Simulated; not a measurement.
# O6B2Tl6, r2SCAN: a self-consistent calculation at fixed positions

Program: an electronic-structure code (development build), plane waves with its own PAW datasets. The cell is disordered. It was generated, and needn't be a real material.

## Input

Lengths are in Å, energies in eV and positions fractional. Keys for the starting density, mixing and convergence are left out.

```yaml
crystal:
  lattice:
    - [7.354476, 0.631305, -0.326978]
    - [-0.313567, 6.547134, -0.130652]
    - [0.132028, 0.8444, 6.280588]
  atoms:
    - { symbol: O, position: [0.593466, 0.086363, 0.357324] }
    - { symbol: O, position: [0.560098, 0.143385, 0.691102] }
    - { symbol: O, position: [0.876108, 0.094301, 0.458257] }
    - { symbol: O, position: [0.945016, 0.88889, 0.219895] }
    - { symbol: O, position: [0.862985, 0.90953, 0.763843] }
    - { symbol: O, position: [0.073177, 0.737334, 0.957212] }
    - { symbol: B, position: [0.39185, 0.709146, 0.699598] }
    - { symbol: B, position: [0.595159, 0.863222, 0.937144] }
    - { symbol: Tl, position: [0.624234, 0.48989, 0.428705] }
    - { symbol: Tl, position: [0.319261, 0.843102, 0.248503] }
    - { symbol: Tl, position: [0.189975, 0.097557, 0.705661] }
    - { symbol: Tl, position: [0.738012, 0.447861, 0.936228] }
    - { symbol: Tl, position: [0.041815, 0.584918, 0.571517] }
    - { symbol: Tl, position: [0.132064, 0.307292, 0.173785] }
kpoints:
  mp_grid: { grid: [3, 3, 3], shift: [0.0, 0.5, 0.5] }
magnetization:
  spin_polarized: false
scf:
  occupations: { method: gaussian, width: 0.0261 }
  lower_state_search: "off"
hamiltonian:
  pseudopotentials: { kind: paw }
  xc: r2scan
basis:
  ecutwfc: 500
```

## Result

- Free energy: -72446.4723 eV per cell, -5174.7480 eV per atom (its zero depends on the PAW datasets)
- Energy extrapolated to zero smearing: -72446.4694 eV per cell
- Valence electrons: 120
- k-points at the start of the run: 14
- Spin: not polarised

Electrons near each atom are the smooth valence density's integral over a sphere (radii in Å: O 0.95, B 1.15, Tl 1.40). The spheres may overlap, only waves up to 11 Å⁻¹ are summed, and the values aren't ionic charges.

| Atom | Electrons |
|---|---|
| O 1 | 5.23 |
| O 2 | 5.29 |
| O 3 | 5.21 |
| O 4 | 5.22 |
| O 5 | 5.22 |
| O 6 | 5.31 |
| B 7 | 2.01 |
| B 8 | 1.91 |
| Tl 9 | 11.14 |
| Tl 10 | 11.16 |
| Tl 11 | 11.13 |
| Tl 12 | 11.14 |
| Tl 13 | 11.17 |
| Tl 14 | 11.14 |

Long-wave Fourier components of the smooth valence density, as the integral over the cell of the density times exp(-iG·r), in electrons:

| h k l | d, Å | Re | Im |
|---|---|---|---|
| 1 0 0 | 7.382 | 13.4 | 0.10 |
| 0 1 0 | 6.509 | 3.20 | -0.01 |
| 0 0 1 | 6.298 | -10.1 | -1.68 |
| 1 1 0 | 4.983 | 4.67 | -5.95 |
| 1 0 -1 | 4.830 | 10.5 | -6.22 |
| 0 1 1 | 4.805 | -0.10 | 4.61 |
| 1 -1 0 | 4.788 | -5.15 | -15.7 |
| 1 0 1 | 4.753 | -0.62 | 1.80 |
| 0 1 -1 | 4.290 | -4.14 | 2.91 |
| 1 1 1 | 4.059 | -8.67 | -12.1 |
| 1 -1 -1 | 3.996 | -8.72 | -5.72 |
| 1 1 -1 | 3.772 | 2.88 | -1.70 |
| 2 0 0 | 3.691 | -0.53 | -20.2 |
| 1 -1 1 | 3.651 | 13.4 | 0.86 |

This state isn't known to be the ground state.
